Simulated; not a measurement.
# LuSb3, r2SCAN: a self-consistent calculation at fixed positions

Program: an electronic-structure code (development build), plane waves with its own PAW datasets. The cell is a known structure type with other elements put in, then strained and with its atoms displaced. It was generated, and needn't be a real material.

## Input

Lengths are in Å, energies in eV and positions fractional. Keys for the starting density, mixing and convergence are left out.

```yaml
crystal:
  lattice:
    - [4.835552, -0.003039, -0.058285]
    - [-0.003039, 4.708915, 0.008203]
    - [-0.058285, 0.008203, 4.621647]
  atoms:
    - { symbol: Lu, position: [0.988421, 0.087743, 0.973685] }
    - { symbol: Sb, position: [0.02562, 0.537618, 0.518795] }
    - { symbol: Sb, position: [0.541462, 0.987397, 0.55156] }
    - { symbol: Sb, position: [0.490344, 0.505597, 0.951539] }
kpoints:
  mp_grid: { grid: [4, 4, 4], shift: [0.0, 0.5, 0.0] }
magnetization:
  spin_polarized: false
scf:
  occupations: { method: fermi_dirac }
  lower_state_search: "off"
hamiltonian:
  pseudopotentials: { kind: paw }
  xc: r2scan
basis:
  ecutwfc: 500
```

## Result

- Free energy: -34241.5612 eV per cell, -8560.3903 eV per atom (its zero depends on the PAW datasets)
- Energy extrapolated to zero smearing: -34241.5258 eV per cell
- Valence electrons: 70
- k-points at the start of the run: 32
- Spin: not polarised

Electrons near each atom are the smooth valence density's integral over a sphere (radii in Å: Lu 1.40, Sb 1.40). The spheres may overlap, only waves up to 11 Å⁻¹ are summed, and the values aren't ionic charges.

| Atom | Electrons |
|---|---|
| Lu 1 | 22.82 |
| Sb 2 | 13.13 |
| Sb 3 | 13.14 |
| Sb 4 | 13.13 |

Long-wave Fourier components of the smooth valence density, as its integral over the cell times exp(-iG·r), in electrons:

| h k l | d, Å | Re | Im |
|---|---|---|---|
| 1 0 0 | 4.834 | 9.35 | 1.99 |
| 0 1 0 | 4.709 | 6.29 | -6.90 |
| 0 0 1 | 4.621 | 8.91 | 12.0 |
| 1 0 -1 | 3.382 | 8.71 | 1.65 |
| 1 -1 0 | 3.375 | 5.50 | 14.2 |
| 1 1 0 | 3.371 | 7.29 | -2.64 |
| 0 1 1 | 3.304 | 7.12 | -10.3 |
| 1 0 1 | 3.300 | 7.25 | -1.68 |
| 0 1 -1 | 3.292 | 5.15 | -13.6 |
| 1 -1 -1 | 2.752 | 38.9 | 6.98 |
| 1 1 -1 | 2.743 | 36.8 | -13.1 |
| 1 1 1 | 2.704 | 37.0 | -10.2 |
| 1 -1 1 | 2.700 | 33.1 | 9.28 |
| 2 0 0 | 2.417 | 35.0 | -2.85 |

This state isn't known to be the ground state.
